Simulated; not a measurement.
# SnBaAg2Se4, revPBE with spin-orbit coupling: a self-consistent calculation at fixed positions

Program: an electronic-structure code (development build), plane waves with its own PAW datasets. The cell is a known structure type with other elements put in, at an estimated volume. It was generated, and needn't be a real material.

## Input

Lengths are in Å, energies in eV and positions fractional. Keys for the starting density, mixing and convergence are left out.

```yaml
crystal:
  lattice:
    - [-3.591297, 3.695607, 4.199345]
    - [3.591297, -3.695607, 4.199345]
    - [3.591297, 3.695607, -4.199345]
  atoms:
    - { symbol: Sn, position: [0.5, 0.5, 0.0] }
    - { symbol: Ba, position: [0.0, 0.0, 0.0] }
    - { symbol: Ag, position: [0.7092, 0.2092, 0.5] }
    - { symbol: Ag, position: [0.2908, 0.7908, 0.5] }
    - { symbol: Se, position: [0.85125, 0.85325, 0.384] }
    - { symbol: Se, position: [0.46925, 0.46725, 0.616] }
    - { symbol: Se, position: [0.14875, 0.53275, 0.002] }
    - { symbol: Se, position: [0.53075, 0.14675, 0.998] }
kpoints:
  mp_grid: { grid: [3, 4, 4], shift: [0.0, 0.0, 0.0] }
magnetization:
  noncollinear: true
  spin_orbit: true
scf:
  occupations: { method: fermi_dirac, width: 0.0923 }
hamiltonian:
  pseudopotentials: { kind: paw_fr }
  xc: revpbe
basis:
  ecutwfc: 420
```

## Result

- Free energy: -49090.1524 eV per cell, -6136.2690 eV per atom (its zero depends on the PAW datasets)
- Energy extrapolated to zero smearing: -49090.1512 eV per cell
- Valence electrons: 126
- k-points at the start of the run: 26
- Spin: spinor wavefunctions, with every site's spin moment under 0.01 μB

Electrons near each atom are the smooth valence density's integral over a sphere (radii in Å: Sn 1.40, Ba 1.40, Ag 1.40, Se 1.40). The spheres may overlap, only waves up to 11 Å⁻¹ are summed, and the values aren't ionic charges.

| Atom | Electrons |
|---|---|
| Sn 1 | 12.64 |
| Ba 2 | 7.30 |
| Ag 3 | 17.97 |
| Ag 4 | 17.97 |
| Se 5 | 15.15 |
| Se 6 | 15.15 |
| Se 7 | 15.15 |
| Se 8 | 15.15 |

Long-wave Fourier components of the smooth valence density, as its integral over the cell times exp(-iG·r), in electrons:

| h k l | d, Å | Re | Im |
|---|---|---|---|
| 0 1 -1 | 5.549 | -24.1 | 0.00 |
| 1 0 0 | 5.549 | -24.1 | 0.00 |
| 0 1 0 | 5.459 | -6.78 | 0.00 |
| 1 0 -1 | 5.459 | -6.78 | 0.00 |
| 0 0 1 | 5.151 | -7.93 | 0.00 |
| 1 -1 0 | 5.151 | -7.93 | 0.00 |
| 1 1 -1 | 4.199 | -33.1 | 0.00 |
| 1 -1 1 | 3.696 | 6.59 | 0.00 |
| 1 -1 -1 | 3.591 | 5.51 | 0.00 |
| 1 1 0 | 3.255 | 33.3 | 36.2 |
| 1 1 -2 | 3.255 | 33.3 | 36.2 |
| 2 0 -1 | 3.255 | 33.3 | -36.2 |
| 0 2 -1 | 3.255 | 33.3 | -36.2 |
| 0 1 -2 | 3.060 | 7.93 | -23.7 |

This state isn't known to be the ground state.
